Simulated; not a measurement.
# S2NiCu, a composed functional: a self-consistent calculation at fixed positions

Program: an electronic-structure code (development build), plane waves with its own PAW datasets. The cell is a known structure type with other elements put in, at an estimated volume. It was generated, and needn't be a real material.

## Input

Lengths are in Å, energies in eV and positions fractional. Keys for the starting density, mixing and convergence are left out.

```yaml
crystal:
  lattice:
    - [1.73539848, 3.00579659, 0.0]
    - [-1.73539848, 3.00579659, 0.0]
    - [-1.73539848, 1.00192886, 6.25180668]
  atoms:
    - { symbol: S, position: [0.26, 0.48, 0.78] }
    - { symbol: Ni, position: [0.86, 0.28, 0.58], spin: 2.0 }
    - { symbol: S, position: [0.13, 0.74, 0.39] }
    - { symbol: Cu, position: [0.0, 0.0, 0.0], spin: 1.0 }
kpoints:
  mp_grid: { grid: [4, 4, 2], shift: [0, 0, 0] }
magnetization:
  spin_polarized: true
scf:
  occupations: { method: fermi_dirac }
hamiltonian:
  pseudopotentials: { kind: paw }
  xc: { exchange: pbe, correlation: pbe, exx: { coeff: 0.066 } }
basis:
  ecutwfc: 420
```

## Result

The hybrid ran on the mesh above. Its free energy and density were then corrected to a 6×6×3 mesh, by adding the change that a PBE run showed between the two meshes.

- Free energy: -14268.3264 eV per cell, -3567.0816 eV per atom (its zero depends on the PAW datasets)
- Valence electrons: 49
- k-points at the start of the run: 14
- Spin: collinear, with every site's spin moment under 0.01 μB

Electrons near each atom are the smooth valence density's integral over a sphere (radii in Å: S 1.32, Ni 1.38, Cu 1.40). The spheres may overlap, only waves up to 11 Å⁻¹ are summed, and the values aren't ionic charges.

| Atom | Electrons |
|---|---|
| S 1 | 5.50 |
| Ni 2 | 17.92 |
| S 3 | 5.36 |
| Cu 4 | 18.42 |

Long-wave Fourier components of the smooth valence density, as its integral over the cell times exp(-iG·r), in electrons:

| h k l | d, Å | Re | Im |
|---|---|---|---|
| 0 0 1 | 6.252 | 0.17 | 9.71 |
| 0 0 2 | 3.126 | 20.2 | -7.93 |
| 0 1 1 | 2.968 | 24.6 | 6.10 |
| 1 0 0 | 2.968 | 24.6 | 6.10 |
| 1 1 0 | 2.968 | 24.6 | -6.10 |
| 0 1 0 | 2.862 | 9.28 | -11.0 |
| 1 0 -1 | 2.862 | 9.28 | -11.0 |
| 1 1 1 | 2.862 | 9.28 | 11.0 |
| 0 1 2 | 2.530 | 1.80 | -4.79 |
| 1 0 1 | 2.530 | 1.81 | -4.79 |
| 1 1 -1 | 2.530 | 1.81 | 4.79 |
| 0 1 -1 | 2.346 | 7.82 | 11.4 |
| 1 0 -2 | 2.346 | 7.82 | 11.4 |
| 1 1 2 | 2.346 | 7.82 | -11.4 |

This state isn't known to be the ground state.
